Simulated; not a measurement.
# BiNaCa6, a composed functional: a self-consistent calculation at fixed positions

Program: an electronic-structure code (development build), plane waves with its own PAW datasets. The cell is a known structure type with other elements put in, at an estimated volume. It was generated, and needn't be a real material.

## Input

Lengths are in Å, energies in eV and positions fractional. Keys for the starting density, mixing and convergence are left out.

```yaml
crystal:
  lattice:
    - [6.61116, 0.0, 0.0]
    - [-3.30558, 5.725436, 0.0]
    - [0.0, -3.816953, 6.109797]
  atoms:
    - { symbol: Bi, position: [0.0, 0.0, 0.0] }
    - { symbol: Na, position: [0.5, 0.0, 0.5] }
    - { symbol: Ca, position: [0.399, 0.214, 0.24] }
    - { symbol: Ca, position: [0.026, 0.425, 0.24] }
    - { symbol: Ca, position: [0.815, 0.841, 0.24] }
    - { symbol: Ca, position: [0.601, 0.786, 0.76] }
    - { symbol: Ca, position: [0.974, 0.575, 0.76] }
    - { symbol: Ca, position: [0.185, 0.159, 0.76] }
kpoints:
  mp_grid: { grid: [4, 4, 3], shift: [0.0, 0.0, 0.5] }
magnetization:
  spin_polarized: false
scf:
  occupations: { method: fermi_dirac, width: 0.017 }
  lower_state_search: "off"
hamiltonian:
  pseudopotentials: { kind: paw }
  xc: { exchange: { b88: 0.55, slater: 0.45 }, correlation: vwn5 }
basis:
  ecutwfc: 420
```

## Result

- Free energy: -24680.2002 eV per cell, -3085.0250 eV per atom (its zero depends on the PAW datasets)
- Energy extrapolated to zero smearing: -24680.1972 eV per cell
- Valence electrons: 84
- k-points at the start of the run: 26
- Spin: not polarised

Electrons near each atom are the smooth valence density's integral over a sphere (radii in Å: Bi 1.40, Na 1.40, Ca 1.40). The spheres may overlap, only waves up to 11 Å⁻¹ are summed, and the values aren't ionic charges.

| Atom | Electrons |
|---|---|
| Bi 1 | 13.99 |
| Na 2 | 8.45 |
| Ca 3 | 8.73 |
| Ca 4 | 8.73 |
| Ca 5 | 8.73 |
| Ca 6 | 8.73 |
| Ca 7 | 8.73 |
| Ca 8 | 8.73 |

Long-wave Fourier components of the smooth valence density, as its integral over the cell times exp(-iG·r), in electrons:

| h k l | d, Å | Re | Im |
|---|---|---|---|
| 0 0 1 | 6.110 | 7.63 | 0.00 |
| 0 1 -1 | 5.465 | 13.6 | 0.00 |
| 1 0 0 | 5.465 | 13.6 | 0.00 |
| 1 -1 0 | 5.465 | 13.6 | 0.00 |
| 0 1 0 | 4.856 | 17.4 | 0.00 |
| 1 0 -1 | 4.856 | 17.5 | 0.00 |
| 1 -1 1 | 4.856 | 17.5 | 0.00 |
| 0 1 -2 | 3.578 | 19.0 | 0.00 |
| 1 0 1 | 3.578 | 19.0 | 0.00 |
| 1 -1 -1 | 3.578 | 19.0 | 0.00 |
| 1 1 -1 | 3.306 | -0.04 | 0.00 |
| 1 -2 1 | 3.306 | -0.03 | 0.00 |
| 2 -1 0 | 3.306 | -0.03 | 0.00 |
| 0 1 1 | 3.087 | -5.09 | 0.00 |

This state isn't known to be the ground state.
